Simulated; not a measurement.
# K2LiAlF6, PBE: a self-consistent calculation at fixed positions

Program: an electronic-structure code (development build), plane waves with its own PAW datasets. The cell matches entry 6000427 of the Crystallography Open Database, at 0.994 times its volume per atom.

## Input

Lengths are in Å, energies in eV and positions fractional. Keys for the starting density, mixing and convergence are left out.

```yaml
crystal:
  lattice:
    - [0.0, 3.912987, 3.912987]
    - [3.912987, 0.0, 3.912987]
    - [3.912987, 3.912987, 0.0]
  atoms:
    - { symbol: K, position: [0.25, 0.25, 0.25] }
    - { symbol: K, position: [0.75, 0.75, 0.75] }
    - { symbol: Li, position: [0.5, 0.5, 0.5] }
    - { symbol: Al, position: [0.0, 0.0, 0.0] }
    - { symbol: F, position: [0.7689, 0.2311, 0.2311] }
    - { symbol: F, position: [0.2311, 0.7689, 0.2311] }
    - { symbol: F, position: [0.2311, 0.7689, 0.7689] }
    - { symbol: F, position: [0.7689, 0.2311, 0.7689] }
    - { symbol: F, position: [0.2311, 0.2311, 0.7689] }
    - { symbol: F, position: [0.7689, 0.7689, 0.2311] }
kpoints:
  mp_grid: { grid: [4, 4, 4], shift: [0.0, 0.0, 0.0] }
magnetization:
  spin_polarized: false
scf:
  occupations: { method: fermi_dirac }
  lower_state_search: "off"
hamiltonian:
  pseudopotentials: { kind: paw }
  xc: pbe
total_charge: -1
basis:
  ecutwfc: 420
```

## Result

- Free energy: -8671.7265 eV per cell, -867.1727 eV per atom (its zero depends on the PAW datasets)
- Energy extrapolated to zero smearing: -8671.7016 eV per cell
- Valence electrons: 67
- k-points at the start of the run: 8
- Spin: not polarised

Electrons near each atom are the smooth valence density's integral over a sphere (radii in Å: K 1.40, Li 1.40, Al 1.40, F 0.96). The spheres may overlap, only waves up to 11 Å⁻¹ are summed, and the values aren't ionic charges.

| Atom | Electrons |
|---|---|
| K 1 | 7.95 |
| K 2 | 7.95 |
| Li 3 | 3.14 |
| Al 4 | 4.87 |
| F 5 | 6.80 |
| F 6 | 6.80 |
| F 7 | 6.80 |
| F 8 | 6.80 |
| F 9 | 6.80 |
| F 10 | 6.80 |

Long-wave Fourier components of the smooth valence density, as its integral over the cell times exp(-iG·r), in electrons:

| h k l | d, Å | Re | Im |
|---|---|---|---|
| 0 0 1 | 4.518 | 3.56 | 0.00 |
| 0 1 0 | 4.518 | 3.56 | 0.00 |
| 1 0 0 | 4.518 | 3.56 | 0.00 |
| 1 1 1 | 4.518 | 3.56 | 0.00 |
| 0 1 1 | 3.913 | 3.31 | 0.00 |
| 1 0 1 | 3.913 | 3.31 | 0.00 |
| 1 1 0 | 3.913 | 3.31 | 0.00 |
| 0 1 -1 | 2.767 | 1.43 | 0.00 |
| 1 0 -1 | 2.767 | 1.43 | 0.00 |
| 1 1 2 | 2.767 | 1.43 | 0.00 |
| 1 -1 0 | 2.767 | 1.43 | 0.00 |
| 1 2 1 | 2.767 | 1.43 | 0.00 |
| 2 1 1 | 2.767 | 1.43 | 0.00 |
| 1 1 -1 | 2.360 | -2.60 | 0.00 |

This state isn't known to be the ground state.
